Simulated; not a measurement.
# SrCd2Sb2, PBE with spin-orbit coupling: a self-consistent calculation at fixed positions

Program: an electronic-structure code (development build), plane waves with its own PAW datasets. The cell is strained, with displaced atoms. It was generated, and needn't be a real material.

## Input

Lengths are in Å, energies in eV and positions fractional. Keys for the starting density, mixing and convergence are left out.

```yaml
crystal:
  lattice:
    - [2.364214, 4.059553, -0.007049]
    - [-2.350322, 4.051532, 0.004705]
    - [-0.019524, -0.002248, 7.760864]
  atoms:
    - { symbol: Sr, position: [0.990207, 0.035266, 0.985125] }
    - { symbol: Cd, position: [0.304183, 0.312637, 0.596244] }
    - { symbol: Cd, position: [0.625037, 0.71587, 0.402074] }
    - { symbol: Sb, position: [0.34832, 0.357821, 0.243999] }
    - { symbol: Sb, position: [0.641251, 0.608867, 0.710582] }
kpoints:
  mp_grid: { grid: [5, 5, 3], shift: [0.5, 0.5, 0.5] }
magnetization:
  noncollinear: true
  spin_orbit: true
scf:
  occupations: { method: fermi_dirac }
hamiltonian:
  pseudopotentials: { kind: paw_fr }
  xc: pbe
basis:
  ecutwfc: 420
```

## Result

- Free energy: -33034.3095 eV per cell, -6606.8619 eV per atom (its zero depends on the PAW datasets)
- Energy extrapolated to zero smearing: -33034.3074 eV per cell
- Valence electrons: 80
- k-points at the start of the run: 38
- Spin: spinor wavefunctions, with every site's spin moment under 0.01 μB

Electrons near each atom are the smooth valence density's integral over a sphere (radii in Å: Sr 1.40, Cd 1.40, Sb 1.40). The spheres may overlap, only waves up to 11 Å⁻¹ are summed, and the values aren't ionic charges.

| Atom | Electrons |
|---|---|
| Sr 1 | 8.00 |
| Cd 2 | 18.84 |
| Cd 3 | 18.91 |
| Sb 4 | 13.24 |
| Sb 5 | 13.38 |

Long-wave Fourier components of the smooth valence density, as its integral over the cell times exp(-iG·r), in electrons:

| h k l | d, Å | Re | Im |
|---|---|---|---|
| 0 0 1 | 7.761 | -24.9 | 0.18 |
| 1 0 0 | 4.082 | -23.7 | -3.77 |
| 0 1 0 | 4.070 | -18.9 | -2.18 |
| 1 1 0 | 4.056 | -17.2 | -4.11 |
| 0 0 2 | 3.880 | -3.73 | -4.71 |
| 1 0 -1 | 3.620 | 21.6 | -2.38 |
| 0 1 1 | 3.610 | 16.6 | -5.90 |
| 1 0 1 | 3.606 | 17.7 | 4.46 |
| 0 1 -1 | 3.598 | 12.2 | -1.47 |
| 1 1 -1 | 3.595 | 14.1 | 2.39 |
| 1 1 1 | 3.594 | 27.9 | 5.65 |
| 1 0 -2 | 2.819 | 26.5 | 0.94 |
| 0 1 2 | 2.814 | -8.31 | 7.25 |
| 1 0 2 | 2.806 | -8.21 | -0.77 |

This state isn't known to be the ground state.
